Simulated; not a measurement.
# Zn6Rh2, PBE: a self-consistent calculation at fixed positions

Program: an electronic-structure code (development build), plane waves with its own PAW datasets. The cell is a known structure type with other elements put in, then strained and with its atoms displaced. It was generated, and needn't be a real material.

## Input

Lengths are in Å, energies in eV and positions fractional. Keys for the starting density, mixing and convergence are left out.

```yaml
crystal:
  lattice:
    - [4.938779, 0.039594, -0.024314]
    - [0.039594, 4.929326, 0.04104]
    - [-0.024314, 0.04104, 4.906457]
  atoms:
    - { symbol: Zn, position: [0.238939, 0.999459, 0.499913] }
    - { symbol: Zn, position: [0.509398, 0.746705, 0.005886] }
    - { symbol: Zn, position: [0.754533, 0.008888, 0.487464] }
    - { symbol: Zn, position: [0.493393, 0.244082, 0.006455] }
    - { symbol: Zn, position: [0.99285, 0.500876, 0.750038] }
    - { symbol: Zn, position: [0.992968, 0.495667, 0.257173] }
    - { symbol: Rh, position: [0.996448, 0.996082, 0.000841] }
    - { symbol: Rh, position: [0.48932, 0.49593, 0.496425] }
kpoints:
  mp_grid: { grid: [4, 4, 4], shift: [0.5, 0.5, 0.5] }
magnetization:
  spin_polarized: false
scf:
  occupations: { method: fermi_dirac }
  lower_state_search: "off"
hamiltonian:
  pseudopotentials: { kind: paw }
  xc: pbe
basis:
  ecutwfc: 420
```

## Result

- Free energy: -32721.3462 eV per cell, -4090.1683 eV per atom (its zero depends on the PAW datasets)
- Energy extrapolated to zero smearing: -32721.2803 eV per cell
- Valence electrons: 106
- k-points at the start of the run: 32
- Spin: not polarised

Electrons near each atom are the smooth valence density's integral over a sphere (radii in Å: Zn 1.40, Rh 1.40). The spheres may overlap, only waves up to 11 Å⁻¹ are summed, and the values aren't ionic charges.

| Atom | Electrons |
|---|---|
| Zn 1 | 11.30 |
| Zn 2 | 11.29 |
| Zn 3 | 11.31 |
| Zn 4 | 11.28 |
| Zn 5 | 11.29 |
| Zn 6 | 11.30 |
| Rh 7 | 16.23 |
| Rh 8 | 16.22 |

Long-wave Fourier components of the smooth valence density, as its integral over the cell times exp(-iG·r), in electrons:

| h k l | d, Å | Re | Im |
|---|---|---|---|
| 1 0 0 | 4.938 | 1.05 | 0.48 |
| 0 1 0 | 4.928 | 0.16 | -0.77 |
| 0 0 1 | 4.906 | -0.44 | -2.00 |
| 1 1 0 | 3.517 | 6.28 | 0.66 |
| 0 1 1 | 3.506 | 6.14 | 0.58 |
| 1 0 -1 | 3.498 | 3.90 | 0.33 |
| 1 0 1 | 3.463 | 5.21 | 2.12 |
| 1 -1 0 | 3.460 | 6.94 | -0.15 |
| 0 1 -1 | 3.448 | 6.76 | 1.62 |
| 1 1 1 | 2.865 | -1.42 | -0.77 |
| 1 -1 -1 | 2.853 | -0.15 | -0.14 |
| 1 1 -1 | 2.852 | -2.28 | -0.09 |
| 1 -1 1 | 2.803 | 1.62 | -0.74 |
| 2 0 0 | 2.469 | 32.4 | 2.03 |

This state isn't known to be the ground state.
